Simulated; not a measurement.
# Si4Cu4Er4, PBE: a self-consistent calculation at fixed positions

Program: an electronic-structure code (development build), plane waves with its own PAW datasets. The cell is strained, with displaced atoms. It was generated, and needn't be a real material.

## Input

Lengths are in Å, energies in eV and positions fractional. Keys for the starting density, mixing and convergence are left out.

```yaml
crystal:
  lattice:
    - [6.16178, 3.566657, 0.014148]
    - [-2.04341, 3.548442, 0.04945]
    - [-0.031202, 0.082924, 7.232236]
  atoms:
    - { symbol: Si, position: [0.148487, 0.525086, 0.744573] }
    - { symbol: Si, position: [0.672773, 0.004683, 0.745129] }
    - { symbol: Si, position: [0.337978, 0.976663, 0.255726] }
    - { symbol: Si, position: [0.820649, 0.50502, 0.250563] }
    - { symbol: Cu, position: [0.16495, 0.519045, 0.231516] }
    - { symbol: Cu, position: [0.662608, 0.999938, 0.239357] }
    - { symbol: Cu, position: [0.330357, 0.994862, 0.758886] }
    - { symbol: Cu, position: [0.832796, 0.508206, 0.758905] }
    - { symbol: Er, position: [0.017283, 0.000836, 0.004865] }
    - { symbol: Er, position: [0.483489, 0.517191, 0.999951] }
    - { symbol: Er, position: [0.014225, 0.991353, 0.494548] }
    - { symbol: Er, position: [0.526063, 0.472936, 0.496872] }
kpoints:
  mp_grid: { grid: [3, 5, 3], shift: [0.5, 0.0, 0.5] }
magnetization:
  spin_polarized: false
scf:
  occupations: { method: fermi_dirac }
  lower_state_search: "off"
hamiltonian:
  pseudopotentials: { kind: paw }
  xc: pbe
basis:
  ecutwfc: 420
```

## Result

- Free energy: -77394.0400 eV per cell, -6449.5033 eV per atom (its zero depends on the PAW datasets)
- Energy extrapolated to zero smearing: -77392.9358 eV per cell
- Valence electrons: 180
- k-points at the start of the run: 23
- Spin: not polarised

Electrons near each atom are the smooth valence density's integral over a sphere (radii in Å: Si 1.40, Cu 1.40, Er 1.40). The spheres may overlap, only waves up to 11 Å⁻¹ are summed, and the values aren't ionic charges.

| Atom | Electrons |
|---|---|
| Si 1 | 3.59 |
| Si 2 | 3.50 |
| Si 3 | 3.61 |
| Si 4 | 3.54 |
| Cu 5 | 18.83 |
| Cu 6 | 18.89 |
| Cu 7 | 18.77 |
| Cu 8 | 18.90 |
| Er 9 | 20.09 |
| Er 10 | 20.07 |
| Er 11 | 20.08 |
| Er 12 | 20.09 |

Long-wave Fourier components of the smooth valence density, as its integral over the cell times exp(-iG·r), in electrons:

| h k l | d, Å | Re | Im |
|---|---|---|---|
| 0 0 1 | 7.231 | 4.97 | -1.59 |
| 1 0 0 | 7.120 | 0.30 | -2.62 |
| 1 0 1 | 5.083 | 0.20 | -5.74 |
| 1 0 -1 | 5.063 | 0.34 | -6.25 |
| 0 1 0 | 4.094 | 0.46 | 3.80 |
| 0 0 2 | 3.615 | -4.07 | -1.53 |
| 0 1 1 | 3.600 | -0.31 | 2.93 |
| 2 0 0 | 3.560 | 28.4 | -9.33 |
| 1 1 0 | 3.552 | 31.2 | -1.84 |
| 1 -1 0 | 3.546 | 26.2 | -7.71 |
| 0 1 -1 | 3.526 | -1.53 | 4.64 |
| 1 0 2 | 3.229 | -1.13 | -3.53 |
| 1 0 -2 | 3.218 | 1.46 | -1.03 |
| 1 1 1 | 3.218 | 45.4 | -2.84 |

This state isn't known to be the ground state.
